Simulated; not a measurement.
# Gd2Se4, r2SCAN: a self-consistent calculation at fixed positions

Program: an electronic-structure code (development build), plane waves with its own PAW datasets. The cell is a known structure type with other elements put in, at an estimated volume. It was generated, and needn't be a real material.

## Input

Lengths are in Å, energies in eV and positions fractional. Keys for the starting density, mixing and convergence are left out.

```yaml
crystal:
  lattice:
    - [3.499596, 0.0, 0.0]
    - [-1.749798, 3.030744, 0.0]
    - [0.0, 0.0, 13.819244]
  atoms:
    - { symbol: Gd, position: [0.33333, 0.66667, 0.25] }
    - { symbol: Gd, position: [0.66666, 0.33333, 0.75] }
    - { symbol: Se, position: [0.33333, 0.66667, 0.6211] }
    - { symbol: Se, position: [0.66666, 0.33333, 0.1211] }
    - { symbol: Se, position: [0.33333, 0.66667, 0.8789] }
    - { symbol: Se, position: [0.66667, 0.33334, 0.3789] }
kpoints:
  mp_grid: { grid: [6, 6, 2], shift: [0.0, 0.0, 0.5] }
magnetization:
  spin_polarized: false
scf:
  occupations: { method: fermi_dirac }
  lower_state_search: standard
hamiltonian:
  pseudopotentials: { kind: paw }
  xc: r2scan
basis:
  ecutwfc: 500
```

## Result

- Free energy: -40594.1256 eV per cell, -6765.6876 eV per atom (its zero depends on the PAW datasets)
- Energy extrapolated to zero smearing: -40593.9402 eV per cell
- Valence electrons: 100
- k-points at the start of the run: 36 (the crystal's symmetry wasn't imposed)
- Spin: not polarised

Electrons near each atom are the smooth valence density's integral over a sphere (radii in Å: Gd 1.40, Se 1.40). The spheres may overlap, only waves up to 11 Å⁻¹ are summed, and the values aren't ionic charges.

| Atom | Electrons |
|---|---|
| Gd 1 | 16.13 |
| Gd 2 | 16.13 |
| Se 3 | 15.10 |
| Se 4 | 15.10 |
| Se 5 | 15.10 |
| Se 6 | 15.10 |

Long-wave Fourier components of the smooth valence density, as its integral over the cell times exp(-iG·r), in electrons:

| h k l | d, Å | Re | Im |
|---|---|---|---|
| 0 0 2 | 6.910 | -28.7 | 0.00 |
| 0 0 4 | 3.455 | -23.7 | 0.00 |
| 0 1 0 | 3.031 | -32.7 | 0.00 |
| 1 0 0 | 3.031 | -32.7 | 0.00 |
| 1 -1 0 | 3.031 | -32.7 | 0.00 |
| 0 1 1 | 2.960 | -7.96 | 0.00 |
| 0 1 -1 | 2.960 | 7.95 | 0.00 |
| 1 0 1 | 2.960 | 7.95 | 0.00 |
| 1 0 -1 | 2.960 | -7.95 | 0.00 |
| 1 -1 1 | 2.960 | -7.95 | 0.00 |
| 1 -1 -1 | 2.960 | 7.96 | 0.00 |
| 0 1 2 | 2.776 | 9.02 | 0.00 |
| 0 1 -2 | 2.776 | 9.01 | 0.00 |
| 1 0 2 | 2.776 | 9.01 | 0.00 |

This state isn't known to be the ground state.
